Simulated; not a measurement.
# Zr2Mn2Bi4, a composed functional: a self-consistent calculation at fixed positions

Program: an electronic-structure code (development build), plane waves with its own PAW datasets. The cell is a known structure type with other elements put in, then strained and with its atoms displaced. It was generated, and needn't be a real material.

## Input

Lengths are in Å, energies in eV and positions fractional. Keys for the starting density, mixing and convergence are left out.

```yaml
crystal:
  lattice:
    - [4.196173, 0.016134, 0.026907]
    - [0.016134, 4.211604, 0.008353]
    - [0.066252, 0.020568, 10.40356]
  atoms:
    - { symbol: Zr, position: [0.998779, 0.515935, 0.724468] }
    - { symbol: Zr, position: [0.505998, 0.009936, 0.273874] }
    - { symbol: Mn, position: [0.998921, 0.993365, 0.00677] }
    - { symbol: Mn, position: [0.494659, 0.488221, 0.998315] }
    - { symbol: Bi, position: [0.998097, 0.993609, 0.507509] }
    - { symbol: Bi, position: [0.506075, 0.492047, 0.499612] }
    - { symbol: Bi, position: [0.001122, 0.489695, 0.156655] }
    - { symbol: Bi, position: [0.487374, 0.008187, 0.834956] }
kpoints:
  mp_grid: { grid: [4, 4, 2], shift: [0.5, 0.5, 0.0] }
magnetization:
  spin_polarized: false
scf:
  occupations: { method: gaussian, width: 0.0685 }
  lower_state_search: "off"
hamiltonian:
  pseudopotentials: { kind: paw }
  xc: { exchange: { rpbe: 0.85, pbe: 0.15 }, correlation: lda }
basis:
  ecutwfc: 420
```

## Result

- Free energy: -66355.0099 eV per cell, -8294.3762 eV per atom (its zero depends on the PAW datasets)
- Energy extrapolated to zero smearing: -66354.9903 eV per cell
- Valence electrons: 114
- k-points at the start of the run: 16
- Spin: not polarised

Electrons near each atom are the smooth valence density's integral over a sphere (radii in Å: Zr 1.40, Mn 1.40, Bi 1.40). The spheres may overlap, only waves up to 11 Å⁻¹ are summed, and the values aren't ionic charges.

| Atom | Electrons |
|---|---|
| Zr 1 | 9.95 |
| Zr 2 | 9.90 |
| Mn 3 | 14.45 |
| Mn 4 | 14.44 |
| Bi 5 | 13.13 |
| Bi 6 | 13.12 |
| Bi 7 | 13.15 |
| Bi 8 | 13.10 |

Long-wave Fourier components of the smooth valence density, as its integral over the cell times exp(-iG·r), in electrons:

| h k l | d, Å | Re | Im |
|---|---|---|---|
| 0 0 1 | 10.403 | 12.4 | 0.55 |
| 0 0 2 | 5.201 | 22.2 | -2.64 |
| 0 1 0 | 4.212 | 0.05 | -1.43 |
| 1 0 0 | 4.196 | 0.07 | -0.35 |
| 0 1 1 | 3.909 | -1.68 | 0.85 |
| 1 0 1 | 3.909 | 1.24 | -3.38 |
| 0 1 -1 | 3.898 | 1.00 | -2.79 |
| 1 0 -1 | 3.874 | -0.49 | 0.74 |
| 0 0 3 | 3.468 | -7.43 | -1.23 |
| 1 0 2 | 3.286 | 1.29 | -21.5 |
| 0 1 2 | 3.279 | -0.63 | 17.3 |
| 0 1 -2 | 3.267 | -1.22 | -17.7 |
| 1 0 -2 | 3.246 | 0.26 | 21.6 |
| 1 1 0 | 2.984 | 9.12 | 2.62 |

This state isn't known to be the ground state.
